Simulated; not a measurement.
# O4Cu2Sr2, r2SCAN: a self-consistent calculation at fixed positions

Program: an electronic-structure code (development build), plane waves with its own PAW datasets. The cell matches entry 1525982 of the Crystallography Open Database, at 0.967 times its volume per atom.

## Input

Lengths are in Å, energies in eV and positions fractional. Keys for the starting density, mixing and convergence are left out.

```yaml
crystal:
  lattice:
    - [1.7663478, 8.0697172, 0.0]
    - [1.7663478, -8.0697172, 0.0]
    - [0.0, 0.0, -3.84126253]
  atoms:
    - { symbol: O, position: [0.942, 0.058, 0.75] }
    - { symbol: O, position: [0.058, 0.942, 0.25] }
    - { symbol: O, position: [0.181, 0.819, 0.75] }
    - { symbol: O, position: [0.819, 0.181, 0.25] }
    - { symbol: Cu, position: [0.062, 0.938, 0.75], spin: 1.0 }
    - { symbol: Cu, position: [0.938, 0.062, 0.25], spin: 1.0 }
    - { symbol: Sr, position: [0.32, 0.68, 0.75] }
    - { symbol: Sr, position: [0.68, 0.32, 0.25] }
kpoints:
  mp_grid: { grid: [5, 5, 5], shift: [0.0, 0.0, 0.5] }
magnetization:
  spin_polarized: true
scf:
  occupations: { method: fermi_dirac }
  lower_state_search: "off"
hamiltonian:
  pseudopotentials: { kind: paw }
  xc: r2scan
basis:
  ecutwfc: 500
```

## Result

- Free energy: -22651.4248 eV per cell, -2831.4281 eV per atom (its zero depends on the PAW datasets)
- Valence electrons: 82
- Spin: collinear
- Total spin moment of the cell: about 0.3 μB

Electrons near each atom are the smooth valence density's integral over a sphere (radii in Å: O 0.95, Cu 1.40, Sr 1.40). The spheres may overlap, only waves up to 11 Å⁻¹ are summed, and the values aren't ionic charges. The spin moments are the program's own, from other spheres that don't overlap.

| Atom | Electrons | Spin moment, μB |
|---|---|---|
| O 1 | 5.70 | 0.04 |
| O 2 | 5.70 | 0.04 |
| O 3 | 5.73 | 0.01 |
| O 4 | 5.73 | 0.01 |
| Cu 5 | 19.24 | 0.12 |
| Cu 6 | 19.24 | 0.12 |
| Sr 7 | 8.23 | 0.00 |
| Sr 8 | 8.23 | 0.00 |

Long-wave Fourier components of the smooth valence density, as its integral over the cell times exp(-iG·r), in electrons:

| h k l | d, Å | Re | Im |
|---|---|---|---|
| 1 -1 0 | 8.070 | 15.9 | 0.00 |
| 2 -2 0 | 4.035 | -2.48 | 0.00 |
| 1 -1 1 | 3.468 | 14.1 | 0.00 |
| 1 -1 -1 | 3.468 | -14.1 | 0.00 |
| 0 1 0 | 3.451 | 36.9 | 0.00 |
| 1 0 0 | 3.451 | 36.9 | 0.00 |
| 1 -2 0 | 2.953 | 15.4 | 0.00 |
| 2 -1 0 | 2.953 | 15.4 | 0.00 |
| 2 -2 1 | 2.782 | 19.1 | 0.00 |
| 2 -2 -1 | 2.782 | -19.1 | 0.00 |
| 3 -3 0 | 2.690 | -9.55 | 0.00 |
| 0 1 1 | 2.567 | -21.6 | 0.00 |
| 0 1 -1 | 2.567 | 21.6 | 0.00 |
| 1 0 1 | 2.567 | 21.6 | 0.00 |

This state isn't known to be the ground state.
